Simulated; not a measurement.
# YbAg2Pd2, a composed functional: a self-consistent calculation at fixed positions

Program: an electronic-structure code (development build), plane waves with its own PAW datasets. The cell is a known structure type with other elements put in, then strained and with its atoms displaced. It was generated, and needn't be a real material.

## Input

Lengths are in Å, energies in eV and positions fractional. Keys for the starting density, mixing and convergence are left out.

```yaml
crystal:
  lattice:
    - [0.027941, 4.543196, 0.089027]
    - [4.336575, 0.027941, -0.053232]
    - [2.244392, 2.181655, -5.048232]
  atoms:
    - { symbol: Yb, position: [0.999327, 0.995477, 0.985277] }
    - { symbol: Ag, position: [0.393644, 0.366373, 0.241231] }
    - { symbol: Ag, position: [0.610864, 0.651035, 0.733176] }
    - { symbol: Pd, position: [0.776553, 0.250456, 0.491137] }
    - { symbol: Pd, position: [0.28867, 0.761522, 0.496734] }
kpoints:
  mp_grid: { grid: [3, 3, 2], shift: [0, 0, 0] }
magnetization:
  spin_polarized: false
scf:
  occupations: { method: gaussian, width: 0.0499 }
hamiltonian:
  pseudopotentials: { kind: paw }
  xc:
    exchange: pbe
    correlation: pbe
    exx: { coeff: 0.401, omega: 0.309 }
basis:
  ecutwfc: 420
```

## Result

The hybrid ran on the mesh above. Its free energy and density were then corrected to a 4×5×4 mesh, by adding the change that a PBE run showed between the two meshes.

- Free energy: -42938.6577 eV per cell, -8587.7315 eV per atom (its zero depends on the PAW datasets)
- Valence electrons: 98
- k-points at the start of the run: 10
- Spin: not polarised

Electrons near each atom are the smooth valence density's integral over a sphere (radii in Å: Yb 1.40, Ag 1.40, Pd 1.40). The spheres may overlap, only waves up to 11 Å⁻¹ are summed, and the values aren't ionic charges.

| Atom | Electrons |
|---|---|
| Yb 1 | 22.02 |
| Ag 2 | 18.37 |
| Ag 3 | 18.52 |
| Pd 4 | 17.48 |
| Pd 5 | 17.57 |

Long-wave Fourier components of the smooth valence density, as its integral over the cell times exp(-iG·r), in electrons:

| h k l | d, Å | Re | Im |
|---|---|---|---|
| 0 0 1 | 5.062 | -11.2 | 0.66 |
| 1 0 0 | 4.206 | -5.46 | 0.64 |
| 1 0 1 | 4.082 | 2.17 | 0.37 |
| 0 1 1 | 4.022 | -5.51 | 1.71 |
| 0 1 0 | 3.950 | 1.26 | 1.52 |
| 1 1 1 | 3.156 | 19.4 | 7.37 |
| 1 -1 0 | 3.115 | 18.5 | 4.65 |
| 1 0 -1 | 2.762 | 31.5 | -2.96 |
| 1 -1 -1 | 2.708 | 40.8 | -6.36 |
| 0 1 2 | 2.696 | 32.0 | 4.98 |
| 1 1 0 | 2.690 | 36.1 | -4.60 |
| 1 1 2 | 2.667 | 34.8 | -0.25 |
| 1 0 2 | 2.658 | 31.9 | 5.78 |
| 0 1 -1 | 2.631 | 32.8 | -3.39 |

This state isn't known to be the ground state.
